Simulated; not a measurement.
# O8As2W2, PBE: a self-consistent calculation at fixed positions

Program: an electronic-structure code (development build), plane waves with its own PAW datasets. The cell is a known structure type with other elements put in, then strained and with its atoms displaced. It was generated, and needn't be a real material.

## Input

Lengths are in Å, energies in eV and positions fractional. Keys for the starting density, mixing and convergence are left out.

```yaml
crystal:
  lattice:
    - [2.71915, 4.023828, 0.049381]
    - [2.849355, -4.111035, -0.024108]
    - [-0.030276, -0.058963, -6.625771]
  atoms:
    - { symbol: O, position: [0.699465, 0.79009, 0.759455] }
    - { symbol: O, position: [0.291403, 0.232189, 0.260325] }
    - { symbol: O, position: [0.800706, 0.685482, 0.254299] }
    - { symbol: O, position: [0.213922, 0.289934, 0.726269] }
    - { symbol: As, position: [0.340349, 0.656467, 0.744039] }
    - { symbol: As, position: [0.64989, 0.355004, 0.242954] }
    - { symbol: W, position: [0.995231, 0.006191, 0.996541] }
    - { symbol: W, position: [0.005178, 0.985034, 0.497043] }
    - { symbol: O, position: [0.228893, 0.741602, 0.948448] }
    - { symbol: O, position: [0.745612, 0.24249, 0.446813] }
    - { symbol: O, position: [0.751421, 0.241819, 0.051817] }
    - { symbol: O, position: [0.246173, 0.758833, 0.553721] }
kpoints:
  mp_grid: { grid: [4, 4, 3], shift: [0.5, 0.0, 0.5] }
magnetization:
  spin_polarized: false
scf:
  occupations: { method: fermi_dirac }
  lower_state_search: "off"
hamiltonian:
  pseudopotentials: { kind: paw }
  xc: pbe
basis:
  ecutwfc: 420
```

## Result

- Free energy: -35009.0598 eV per cell, -2917.4216 eV per atom (its zero depends on the PAW datasets)
- Energy extrapolated to zero smearing: -35008.8725 eV per cell
- Valence electrons: 106
- k-points at the start of the run: 24
- Spin: not polarised

Electrons near each atom are the smooth valence density's integral over a sphere (radii in Å: O 0.95, As 1.40, W 1.40). The spheres may overlap, only waves up to 11 Å⁻¹ are summed, and the values aren't ionic charges.

| Atom | Electrons |
|---|---|
| O 1 | 5.91 |
| O 2 | 5.89 |
| O 3 | 6.00 |
| O 4 | 5.80 |
| As 5 | 18.39 |
| As 6 | 18.72 |
| W 7 | 12.41 |
| W 8 | 12.52 |
| O 9 | 5.94 |
| O 10 | 5.94 |
| O 11 | 6.02 |
| O 12 | 6.18 |

Long-wave Fourier components of the smooth valence density, as its integral over the cell times exp(-iG·r), in electrons:

| h k l | d, Å | Re | Im |
|---|---|---|---|
| 0 0 1 | 6.625 | -0.90 | -0.02 |
| 0 1 0 | 4.663 | 5.47 | 0.59 |
| 1 0 0 | 4.527 | 7.34 | -0.56 |
| 1 -1 0 | 4.065 | 7.79 | -1.62 |
| 0 1 1 | 3.817 | -25.2 | 1.31 |
| 0 1 -1 | 3.809 | 24.7 | -2.63 |
| 1 0 -1 | 3.769 | -24.3 | 2.35 |
| 1 0 1 | 3.707 | 25.0 | 2.58 |
| 1 -1 -1 | 3.493 | 28.6 | 2.15 |
| 1 -1 1 | 3.437 | -29.7 | -0.06 |
| 0 0 2 | 3.312 | -8.23 | -1.00 |
| 1 1 0 | 2.783 | 32.0 | 1.50 |
| 0 1 2 | 2.703 | 23.8 | 1.56 |
| 0 1 -2 | 2.697 | 26.2 | -1.43 |

This state isn't known to be the ground state.
